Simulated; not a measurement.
# NaGdS2, r2SCAN: a self-consistent calculation at fixed positions

Program: an electronic-structure code (development build), plane waves with its own PAW datasets. The cell is strained, with displaced atoms. It was generated, and needn't be a real material.

## Input

Lengths are in Å, energies in eV and positions fractional. Keys for the starting density, mixing and convergence are left out.

```yaml
crystal:
  lattice:
    - [4.11827, -0.015852, 0.013015]
    - [-2.072863, 3.560989, 0.003021]
    - [-2.04218, 1.210478, 6.755312]
  atoms:
    - { symbol: Na, position: [0.967135, 0.974369, 0.997176] }
    - { symbol: Gd, position: [0.417332, 0.442851, 0.440994] }
    - { symbol: S, position: [0.283083, 0.834353, 0.758889] }
    - { symbol: S, position: [0.724445, 0.13955, 0.283468] }
kpoints:
  mp_grid: { grid: [5, 5, 3], shift: [0.0, 0.5, 0.5] }
magnetization:
  spin_polarized: false
scf:
  occupations: { method: fermi_dirac, width: 0.0636 }
  lower_state_search: standard
hamiltonian:
  pseudopotentials: { kind: paw }
  xc: r2scan
basis:
  ecutwfc: 500
```

## Result

- Free energy: -12644.9218 eV per cell, -3161.2304 eV per atom (its zero depends on the PAW datasets)
- Energy extrapolated to zero smearing: -12644.8804 eV per cell
- Valence electrons: 39
- k-points at the start of the run: 38
- Spin: not polarised

Electrons near each atom are the smooth valence density's integral over a sphere (radii in Å: Na 1.40, Gd 1.40, S 1.32). The spheres may overlap, only waves up to 11 Å⁻¹ are summed, and the values aren't ionic charges.

| Atom | Electrons |
|---|---|
| Na 1 | 8.26 |
| Gd 2 | 15.85 |
| S 3 | 5.22 |
| S 4 | 5.54 |

Long-wave Fourier components of the smooth valence density, as the integral over the cell of the density times exp(-iG·r), in electrons:

| h k l | d, Å | Re | Im |
|---|---|---|---|
| 0 0 1 | 6.758 | -7.17 | -5.31 |
| 1 -1 -1 | 3.519 | -6.90 | 2.54 |
| 1 0 0 | 3.503 | -4.57 | -4.32 |
| 0 1 0 | 3.496 | -0.10 | -2.73 |
| 0 0 2 | 3.379 | 9.28 | 9.79 |
| 1 -1 0 | 3.374 | 12.5 | 2.81 |
| 0 1 1 | 3.359 | 9.80 | 9.18 |
| 1 0 -1 | 3.343 | 12.0 | 2.33 |
| 1 0 1 | 2.920 | 17.9 | 8.65 |
| 1 -1 -2 | 2.918 | 20.1 | -4.86 |
| 0 1 -1 | 2.902 | 20.4 | 1.69 |
| 1 -1 1 | 2.685 | 0.21 | -4.86 |
| 0 1 2 | 2.679 | 0.13 | -6.88 |
| 1 0 -2 | 2.661 | -1.55 | 3.43 |

This state isn't known to be the ground state. Spin polarisation was switched off, and a magnetic state may lie much lower.
